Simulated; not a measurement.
# Se4Si2F, r2SCAN: a self-consistent calculation at fixed positions

Program: an electronic-structure code (development build), plane waves with its own PAW datasets. The cell is a crystal's, with a point defect. It was generated, and needn't be a real material.

## Input

Lengths are in Å, energies in eV and positions fractional. Keys for the starting density, mixing and convergence are left out.

```yaml
crystal:
  lattice:
    - [-0.003476, 5.871817, -0.000474]
    - [6.146136, -0.003639, -0.00174]
    - [3.072738, 2.934491, -4.968901]
  atoms:
    - { symbol: Se, position: [0.206216, 0.056666, 0.990953] }
    - { symbol: Se, position: [0.776192, 0.85962, 0.004601] }
    - { symbol: Se, position: [0.281445, 0.654441, 0.955909] }
    - { symbol: Se, position: [0.667068, 0.382543, 0.994614] }
    - { symbol: Si, position: [0.210535, 0.234542, 0.525254] }
    - { symbol: Si, position: [0.785056, 0.788575, 0.458086] }
    - { symbol: F, position: [0.297037, 0.871752, 0.432031] }
kpoints:
  mp_grid: { grid: [4, 4, 4], shift: [0.5, 0.5, 0.0] }
magnetization:
  spin_polarized: false
scf:
  occupations: { method: fermi_dirac }
  lower_state_search: "off"
hamiltonian:
  pseudopotentials: { kind: paw }
  xc: r2scan
total_charge: 1
basis:
  ecutwfc: 500
```

## Result

- Free energy: -23999.4514 eV per cell, -3428.4931 eV per atom (its zero depends on the PAW datasets)
- Energy extrapolated to zero smearing: -23999.3787 eV per cell
- Valence electrons: 78
- k-points at the start of the run: 32
- Spin: not polarised

Electrons near each atom are the smooth valence density's integral over a sphere (radii in Å: Se 1.40, Si 1.40, F 0.96). The spheres may overlap, only waves up to 11 Å⁻¹ are summed, and the values aren't ionic charges.

| Atom | Electrons |
|---|---|
| Se 1 | 14.76 |
| Se 2 | 14.65 |
| Se 3 | 14.61 |
| Se 4 | 14.59 |
| Si 5 | 2.48 |
| Si 6 | 2.51 |
| F 7 | 6.58 |

Long-wave Fourier components of the smooth valence density, as its integral over the cell times exp(-iG·r), in electrons:

| h k l | d, Å | Re | Im |
|---|---|---|---|
| 0 1 1 | 5.228 | -0.29 | -0.75 |
| 0 1 0 | 5.226 | 8.97 | 12.7 |
| 1 0 1 | 5.055 | -0.02 | 5.09 |
| 1 0 0 | 5.055 | -4.36 | -7.44 |
| 0 0 1 | 4.968 | 43.4 | 1.63 |
| 1 -1 0 | 4.248 | 4.97 | -9.85 |
| 1 1 1 | 4.243 | 12.5 | 5.36 |
| 1 -1 -1 | 3.229 | 11.3 | -4.46 |
| 1 -1 1 | 3.228 | 6.79 | -4.71 |
| 1 1 2 | 3.227 | 14.4 | 2.88 |
| 1 1 0 | 3.226 | 13.6 | -6.61 |
| 0 2 1 | 3.073 | 11.2 | -1.12 |
| 2 0 1 | 2.936 | -27.2 | -11.1 |
| 0 1 2 | 2.916 | -0.36 | 7.33 |

This state isn't known to be the ground state.
